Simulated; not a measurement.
# F6Cr2Ba2, r2SCAN: a self-consistent calculation at fixed positions

Program: an electronic-structure code (development build), plane waves with its own PAW datasets. The cell is a known structure type with other elements put in, at an estimated volume. It was generated, and needn't be a real material.

## Input

Lengths are in Å, energies in eV and positions fractional. Keys for the starting density, mixing and convergence are left out.

```yaml
crystal:
  lattice:
    - [4.14032029, 4.14032029, 0.0]
    - [0.0, 4.14032029, 4.14032029]
    - [4.14032029, 0.0, 4.14032029]
  atoms:
    - { symbol: F, position: [0.25, 0.75, 0.75] }
    - { symbol: F, position: [0.75, 0.25, 0.25] }
    - { symbol: F, position: [0.25, 0.75, 0.25] }
    - { symbol: F, position: [0.75, 0.25, 0.75] }
    - { symbol: F, position: [0.25, 0.25, 0.75] }
    - { symbol: F, position: [0.75, 0.75, 0.25] }
    - { symbol: Cr, position: [0.25, 0.25, 0.25] }
    - { symbol: Cr, position: [0.75, 0.75, 0.75] }
    - { symbol: Ba, position: [0.0, 0.0, 0.0] }
    - { symbol: Ba, position: [0.5, 0.5, 0.5] }
kpoints:
  mp_grid: { grid: [4, 4, 4], shift: [0.0, 0.0, 0.0] }
magnetization:
  spin_polarized: true
scf:
  occupations: { method: methfessel_paxton, width: 0.022 }
hamiltonian:
  pseudopotentials: { kind: paw }
  xc: r2scan
basis:
  ecutwfc: 500
```

## Result

- Free energy: -23544.3596 eV per cell, -2354.4360 eV per atom (its zero depends on the PAW datasets)
- Energy extrapolated to zero smearing: -23544.3596 eV per cell
- Valence electrons: 90
- k-points at the start of the run: 36 (the crystal's symmetry wasn't imposed)
- Spin: collinear
- Total spin moment of the cell: about 10.1 μB

Electrons near each atom are the smooth valence density's integral over a sphere (radii in Å: F 0.96, Cr 1.40, Ba 1.40). The spheres may overlap, only waves up to 11 Å⁻¹ are summed, and the values aren't ionic charges. The spin moments are the program's own, from other spheres that don't overlap.

| Atom | Electrons | Spin moment, μB |
|---|---|---|
| F 1 | 6.90 | 0.01 |
| F 2 | 6.90 | 0.01 |
| F 3 | 6.90 | 0.01 |
| F 4 | 6.90 | 0.01 |
| F 5 | 6.90 | 0.01 |
| F 6 | 6.90 | 0.01 |
| Cr 7 | 12.70 | 4.52 |
| Cr 8 | 12.70 | 4.52 |
| Ba 9 | 8.50 | 0.00 |
| Ba 10 | 8.50 | 0.00 |

Long-wave Fourier components of the smooth valence density, as its integral over the cell times exp(-iG·r), in electrons:

| h k l | d, Å | Re | Im |
|---|---|---|---|
| 0 1 1 | 4.140 | 1.82 | 0.00 |
| 1 0 1 | 4.140 | 1.82 | 0.00 |
| 1 1 0 | 4.140 | 1.82 | 0.00 |
| 0 1 -1 | 2.928 | 14.8 | 0.00 |
| 1 0 -1 | 2.928 | 14.8 | 0.00 |
| 1 1 2 | 2.928 | 14.8 | 0.00 |
| 1 2 1 | 2.928 | 14.8 | 0.00 |
| 1 -1 0 | 2.928 | 14.8 | 0.00 |
| 2 1 1 | 2.928 | 14.8 | 0.00 |
| 0 0 2 | 2.390 | -40.9 | 0.00 |
| 0 2 0 | 2.390 | -40.9 | 0.00 |
| 2 0 0 | 2.390 | -40.9 | 0.00 |
| 2 2 2 | 2.390 | -40.9 | 0.00 |
| 0 2 2 | 2.070 | 41.9 | 0.00 |

This state isn't known to be the ground state.
